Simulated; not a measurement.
# La2V2Ge2O2, PBE with spin-orbit coupling: a self-consistent calculation at fixed positions

Program: an electronic-structure code (development build), plane waves with its own PAW datasets. The cell is a known structure type with other elements put in, at an estimated volume. It was generated, and needn't be a real material.

## Input

Lengths are in Å, energies in eV and positions fractional. Keys for the starting density, mixing and convergence are left out.

```yaml
crystal:
  lattice:
    - [3.96484702, 0.0, 0.0]
    - [0.0, 3.96484702, 0.0]
    - [0.0, 0.0, 8.81651619]
  atoms:
    - { symbol: La, position: [0.25, 0.25, 0.1365] }
    - { symbol: La, position: [0.75, 0.75, 0.8635] }
    - { symbol: V, position: [0.75, 0.25, 0.5], spin: 2, spin_axis: [0.0, 0.0, 1.0] }
    - { symbol: V, position: [0.25, 0.75, 0.5], spin: 2, spin_axis: [0.0, 0.0, 1.0] }
    - { symbol: Ge, position: [0.25, 0.25, 0.6625] }
    - { symbol: Ge, position: [0.75, 0.75, 0.3375] }
    - { symbol: O, position: [0.75, 0.25, 0.0] }
    - { symbol: O, position: [0.25, 0.75, 0.0] }
kpoints:
  mp_grid: { grid: [5, 5, 2], shift: [0.0, 0.0, 0.0] }
magnetization:
  noncollinear: true
  spin_orbit: true
scf:
  occupations: { method: fermi_dirac }
hamiltonian:
  pseudopotentials: { kind: paw_fr }
  xc: pbe
basis:
  ecutwfc: 420
```

## Result

- Free energy: -28068.2892 eV per cell, -3508.5362 eV per atom (its zero depends on the PAW datasets)
- Energy extrapolated to zero smearing: -28068.2317 eV per cell
- Valence electrons: 88
- k-points at the start of the run: 12
- Spin: spinor wavefunctions, with every site's spin moment under 0.01 μB

Electrons near each atom are the smooth valence density's integral over a sphere (radii in Å: La 1.40, V 1.40, Ge 1.40, O 0.95). The spheres may overlap, only waves up to 11 Å⁻¹ are summed, and the values aren't ionic charges.

| Atom | Electrons |
|---|---|
| La 1 | 8.40 |
| La 2 | 8.40 |
| V 3 | 12.36 |
| V 4 | 12.36 |
| Ge 5 | 13.32 |
| Ge 6 | 13.32 |
| O 7 | 5.75 |
| O 8 | 5.75 |

Long-wave Fourier components of the smooth valence density, as its integral over the cell times exp(-iG·r), in electrons:

| h k l | d, Å | Re | Im |
|---|---|---|---|
| 0 0 1 | 8.816 | -14.2 | 0.00 |
| 0 0 2 | 4.408 | 19.0 | 0.00 |
| 0 1 1 | 3.616 | 10.1 | 0.00 |
| 0 1 -1 | 3.616 | -10.1 | 0.00 |
| 1 0 1 | 3.616 | 10.1 | 0.00 |
| 1 0 -1 | 3.616 | -10.1 | 0.00 |
| 0 1 2 | 2.948 | -25.0 | 0.00 |
| 0 1 -2 | 2.948 | 25.0 | 0.00 |
| 1 0 2 | 2.948 | -25.0 | 0.00 |
| 1 0 -2 | 2.948 | 25.0 | 0.00 |
| 0 0 3 | 2.939 | 5.21 | 0.00 |
| 1 1 0 | 2.804 | -1.41 | 0.00 |
| 1 -1 0 | 2.804 | 1.41 | 0.00 |
| 1 1 1 | 2.672 | -1.56 | 0.00 |

This state isn't known to be the ground state.
